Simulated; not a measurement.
# Li3GdBi2, a composed functional: a self-consistent calculation at fixed positions

Program: an electronic-structure code (development build), plane waves with its own PAW datasets. The cell is strained, with displaced atoms. It was generated, and needn't be a real material.

## Input

Lengths are in Å, energies in eV and positions fractional. Keys for the starting density, mixing and convergence are left out.

```yaml
crystal:
  lattice:
    - [4.496643, 0.041161, 0.069635]
    - [-2.212675, 3.979438, 0.020028]
    - [0.11048, 0.100478, 7.267908]
  atoms:
    - { symbol: Li, position: [0.312218, 0.645583, 0.64681] }
    - { symbol: Li, position: [0.602683, 0.330359, 0.348546] }
    - { symbol: Li, position: [0.021121, 0.028801, 0.508078] }
    - { symbol: Gd, position: [0.992451, 0.021002, 0.029082], spin: 7.0 }
    - { symbol: Bi, position: [0.315354, 0.608923, 0.21191] }
    - { symbol: Bi, position: [0.646849, 0.286968, 0.785606] }
kpoints:
  mp_grid: { grid: [3, 3, 2], shift: [0, 0, 0] }
magnetization:
  spin_polarized: true
scf:
  occupations: { method: cold, width: 0.1125 }
hamiltonian:
  pseudopotentials: { kind: paw }
  xc: { preset: r2scan0, exx: 0.277 }
basis:
  ecutwfc: 500
```

## Result

The hybrid ran on the mesh above. Its free energy and density were then corrected to a 5×5×3 mesh, by adding the change that an r2SCAN run showed between the two meshes.

- Free energy: -34779.8542 eV per cell, -5796.6424 eV per atom (its zero depends on the PAW datasets)
- Valence electrons: 57
- k-points at the start of the run: 10
- Spin: collinear
- Total spin moment of the cell: about 7.0 μB

Electrons near each atom are the smooth valence density's integral over a sphere (radii in Å: Li 1.40, Gd 1.40, Bi 1.40). The spheres may overlap, only waves up to 11 Å⁻¹ are summed, and the values aren't ionic charges. The spin moments are the program's own, from other spheres that don't overlap.

| Atom | Electrons | Spin moment, μB |
|---|---|---|
| Li 1 | 2.69 | -0.01 |
| Li 2 | 2.84 | -0.01 |
| Li 3 | 2.49 | -0.01 |
| Gd 4 | 15.74 | 7.05 |
| Bi 5 | 13.24 | -0.02 |
| Bi 6 | 13.10 | -0.03 |

Long-wave Fourier components of the smooth valence density, as its integral over the cell times exp(-iG·r), in electrons:

| h k l | d, Å | Re | Im |
|---|---|---|---|
| 0 0 1 | 7.263 | 16.0 | -2.71 |
| 0 1 0 | 3.998 | 1.91 | -5.80 |
| 1 0 0 | 3.948 | 1.87 | -1.60 |
| 1 -1 0 | 3.889 | 3.83 | 4.03 |
| 0 0 2 | 3.632 | -5.30 | -4.79 |
| 0 1 1 | 3.544 | 20.3 | 1.07 |
| 1 0 1 | 3.528 | -4.20 | -2.36 |
| 0 1 -1 | 3.463 | -2.92 | -4.39 |
| 1 -1 1 | 3.447 | 20.9 | -3.27 |
| 1 0 -1 | 3.412 | 21.2 | 3.93 |
| 1 -1 -1 | 3.410 | -4.65 | 8.31 |
| 1 0 2 | 2.728 | 9.67 | -3.83 |
| 0 1 2 | 2.725 | 24.7 | -0.63 |
| 1 -1 2 | 2.672 | 25.1 | -3.24 |

This state isn't known to be the ground state.
